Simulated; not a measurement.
# Ga3Mg3La3, a composed functional: a self-consistent calculation at fixed positions

Program: an electronic-structure code (development build), plane waves with its own PAW datasets. The cell is strained, with displaced atoms. It was generated, and needn't be a real material.

## Input

Lengths are in Å, energies in eV and positions fractional. Keys for the starting density, mixing and convergence are left out.

```yaml
crystal:
  lattice:
    - [7.130723, 0.100302, 0.252173]
    - [-3.478498, 6.947222, 0.012778]
    - [0.152458, 0.096942, 4.571931]
  atoms:
    - { symbol: Ga, position: [0.369975, 0.679617, 0.547936] }
    - { symbol: Ga, position: [0.647318, 0.339174, 0.460894] }
    - { symbol: Ga, position: [0.983907, 0.978841, 0.983585] }
    - { symbol: Mg, position: [0.244588, 0.973656, 0.526538] }
    - { symbol: Mg, position: [0.741483, 0.75626, 0.438971] }
    - { symbol: Mg, position: [0.964746, 0.226932, 0.464113] }
    - { symbol: La, position: [0.548962, 0.008439, 0.031533] }
    - { symbol: La, position: [0.374986, 0.399352, 0.985557] }
    - { symbol: La, position: [0.001063, 0.579147, 0.043482] }
kpoints:
  mp_grid: { grid: [3, 3, 4], shift: [0.0, 0.5, 0.0] }
magnetization:
  spin_polarized: false
scf:
  occupations: { method: fermi_dirac }
  lower_state_search: "off"
hamiltonian:
  pseudopotentials: { kind: paw }
  xc: { exchange: rpw86, correlation: vwn5 }
basis:
  ecutwfc: 420
```

## Result

- Free energy: -36502.5710 eV per cell, -4055.8412 eV per atom (its zero depends on the PAW datasets)
- Energy extrapolated to zero smearing: -36502.4911 eV per cell
- Valence electrons: 102
- k-points at the start of the run: 19
- Spin: not polarised

Electrons near each atom are the smooth valence density's integral over a sphere (radii in Å: Ga 1.40, Mg 1.40, La 1.40). The spheres may overlap, only waves up to 11 Å⁻¹ are summed, and the values aren't ionic charges.

| Atom | Electrons |
|---|---|
| Ga 1 | 12.18 |
| Ga 2 | 12.15 |
| Ga 3 | 12.08 |
| Mg 4 | 9.05 |
| Mg 5 | 9.08 |
| Mg 6 | 8.95 |
| La 7 | 8.29 |
| La 8 | 8.28 |
| La 9 | 8.28 |

Long-wave Fourier components of the smooth valence density, as its integral over the cell times exp(-iG·r), in electrons:

| h k l | d, Å | Re | Im |
|---|---|---|---|
| 0 1 0 | 6.991 | 5.03 | 2.43 |
| 1 0 0 | 6.406 | -0.49 | 0.49 |
| 1 -1 0 | 6.281 | 3.05 | -0.09 |
| 0 0 1 | 4.561 | -14.4 | -4.51 |
| 1 1 0 | 3.943 | 17.4 | -4.55 |
| 0 1 1 | 3.891 | 3.81 | 0.71 |
| 1 0 1 | 3.863 | 21.5 | -5.27 |
| 1 -2 0 | 3.856 | 14.1 | -6.71 |
| 1 -1 1 | 3.767 | 4.87 | -0.28 |
| 0 1 -1 | 3.752 | 9.98 | -2.86 |
| 1 -1 -1 | 3.619 | 9.52 | -1.72 |
| 1 0 -1 | 3.584 | 2.45 | -1.32 |
| 2 -1 0 | 3.558 | 14.8 | 6.04 |
| 0 2 0 | 3.496 | 0.52 | 4.86 |

This state isn't known to be the ground state.
